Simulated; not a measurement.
# GeBaAg2Se4, PBE: a self-consistent calculation at fixed positions

Program: an electronic-structure code (development build), plane waves with its own PAW datasets. The cell is strained, with displaced atoms. It was generated, and needn't be a real material. It carries a charge of -1 e.

## Input

Lengths are in Å, energies in eV and positions fractional. Keys for the starting density, mixing and convergence are left out.

```yaml
crystal:
  lattice:
    - [-3.595877, 3.70213, 4.194586]
    - [3.595995, -3.707572, 4.199476]
    - [3.594385, 3.706122, -4.199375]
  atoms:
    - { symbol: Ge, position: [0.498242, 0.494643, 0.997782], spin: 0.125 }
    - { symbol: Ba, position: [0.009893, 0.001857, 0.005024], spin: 0.125 }
    - { symbol: Ag, position: [0.707831, 0.206986, 0.494154], spin: 0.125 }
    - { symbol: Ag, position: [0.299898, 0.798452, 0.507677], spin: 0.125 }
    - { symbol: Se, position: [0.842398, 0.850714, 0.379285], spin: 0.125 }
    - { symbol: Se, position: [0.477088, 0.467553, 0.621741], spin: 0.125 }
    - { symbol: Se, position: [0.149064, 0.5334, 0.003713], spin: 0.125 }
    - { symbol: Se, position: [0.53859, 0.152584, 0.001361], spin: 0.125 }
kpoints:
  mp_grid: { grid: [3, 4, 4], shift: [0.5, 0.5, 0.0] }
magnetization:
  spin_polarized: true
scf:
  occupations: { method: fermi_dirac, width: 0.0295 }
hamiltonian:
  pseudopotentials: { kind: paw }
  xc: pbe
basis:
  ecutwfc: 420
total_charge: -1.0
```

## Result

- Free energy: -47298.2568 eV per cell, -5912.2821 eV per atom (its zero depends on the PAW datasets)
- Energy extrapolated to zero smearing: -47298.2492 eV per cell
- Valence electrons: 127
- k-points at the start of the run: 24
- Spin: collinear, with every site's spin moment under 0.01 μB

Electrons near each atom are the smooth valence density's integral over a sphere (radii in Å: Ge 1.40, Ba 1.40, Ag 1.40, Se 1.40). The spheres may overlap, only waves up to 11 Å⁻¹ are summed, and the values aren't ionic charges.

| Atom | Electrons |
|---|---|
| Ge 1 | 13.18 |
| Ba 2 | 7.33 |
| Ag 3 | 18.02 |
| Ag 4 | 17.99 |
| Se 5 | 15.10 |
| Se 6 | 15.10 |
| Se 7 | 15.08 |
| Se 8 | 15.12 |

Long-wave Fourier components of the smooth valence density, as the integral over the cell of the density times exp(-iG·r), in electrons:

| h k l | d, Å | Re | Im |
|---|---|---|---|
| 0 1 -1 | 5.558 | -25.0 | 0.24 |
| 1 0 0 | 5.551 | -26.5 | 1.47 |
| 0 1 0 | 5.461 | -7.10 | -0.72 |
| 1 0 -1 | 5.461 | -7.39 | -0.33 |
| 1 -1 0 | 5.161 | -7.36 | -0.36 |
| 0 0 1 | 5.159 | -6.54 | -0.23 |
| 1 1 -1 | 4.197 | -30.8 | 1.21 |
| 1 -1 1 | 3.704 | 8.87 | -0.34 |
| 1 -1 -1 | 3.595 | 6.54 | -0.69 |
| 0 2 -1 | 3.258 | 34.2 | -36.2 |
| 1 1 -2 | 3.257 | 34.9 | 35.8 |
| 2 0 -1 | 3.255 | 34.2 | -38.3 |
| 1 1 0 | 3.254 | 34.1 | 35.0 |
| 1 -2 1 | 3.067 | 5.29 | -24.6 |

This state isn't known to be the ground state.
